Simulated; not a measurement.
# Cl6Sc2Rb2, a composed functional: a self-consistent calculation at fixed positions

Program: an electronic-structure code (development build), plane waves with its own PAW datasets. The cell is a known structure type with other elements put in, at an estimated volume. It was generated, and needn't be a real material.

## Input

Lengths are in Å, energies in eV and positions fractional. Keys for the starting density, mixing and convergence are left out.

```yaml
crystal:
  lattice:
    - [7.31243, 0.0, 0.0]
    - [-3.656215, 6.332753, 0.0]
    - [0.0, 0.0, 6.0141]
  atoms:
    - { symbol: Cl, position: [0.1611, 0.8389, 0.25] }
    - { symbol: Cl, position: [0.3222, 0.1611, 0.75] }
    - { symbol: Cl, position: [0.1611, 0.3222, 0.25] }
    - { symbol: Cl, position: [0.8389, 0.1611, 0.75] }
    - { symbol: Cl, position: [0.6778, 0.8389, 0.25] }
    - { symbol: Cl, position: [0.8389, 0.6778, 0.75] }
    - { symbol: Sc, position: [0.0, 0.0, 0.0] }
    - { symbol: Sc, position: [0.0, 0.0, 0.5] }
    - { symbol: Rb, position: [0.3333, 0.6667, 0.75] }
    - { symbol: Rb, position: [0.6666, 0.3333, 0.25] }
kpoints:
  mp_grid: { grid: [2, 2, 2], shift: [0, 0, 0] }
magnetization:
  spin_polarized: false
scf:
  occupations: { method: fermi_dirac, width: 0.0203 }
hamiltonian:
  pseudopotentials: { kind: paw }
  xc:
    exchange: pbe
    correlation: pbe
    exx: { coeff: 0.249, omega: 0.234 }
basis:
  ecutwfc: 420
```

## Result

The hybrid ran on the mesh above. Its free energy and density were then corrected to a 3×3×3 mesh, by adding the change that a PBE run showed between the two meshes.

- Free energy: -17312.3688 eV per cell, -1731.2369 eV per atom (its zero depends on the PAW datasets)
- Valence electrons: 82
- k-points at the start of the run: 6
- Spin: not polarised

Electrons near each atom are the smooth valence density's integral over a sphere (radii in Å: Cl 1.28, Sc 1.40, Rb 1.40). The spheres may overlap, only waves up to 11 Å⁻¹ are summed, and the values aren't ionic charges.

| Atom | Electrons |
|---|---|
| Cl 1 | 6.30 |
| Cl 2 | 6.30 |
| Cl 3 | 6.30 |
| Cl 4 | 6.30 |
| Cl 5 | 6.30 |
| Cl 6 | 6.30 |
| Sc 7 | 9.74 |
| Sc 8 | 9.74 |
| Rb 9 | 7.43 |
| Rb 10 | 7.43 |

Long-wave Fourier components of the smooth valence density, as its integral over the cell times exp(-iG·r), in electrons:

| h k l | d, Å | Re | Im |
|---|---|---|---|
| 0 1 0 | 6.333 | 19.2 | 0.00 |
| 1 0 0 | 6.333 | 19.1 | 0.00 |
| 1 -1 0 | 6.333 | 19.1 | 0.00 |
| 0 1 1 | 4.361 | -2.02 | 0.00 |
| 0 1 -1 | 4.361 | 2.02 | 0.00 |
| 1 0 1 | 4.361 | 2.02 | 0.00 |
| 1 0 -1 | 4.361 | -2.02 | 0.00 |
| 1 -1 1 | 4.361 | -2.02 | 0.00 |
| 1 -1 -1 | 4.361 | 2.02 | 0.00 |
| 1 1 0 | 3.656 | 16.3 | 0.00 |
| 1 -2 0 | 3.656 | 16.3 | 0.00 |
| 2 -1 0 | 3.656 | 16.3 | 0.01 |
| 0 2 0 | 3.166 | -2.36 | 0.00 |
| 2 0 0 | 3.166 | -2.35 | 0.00 |

This state isn't known to be the ground state.
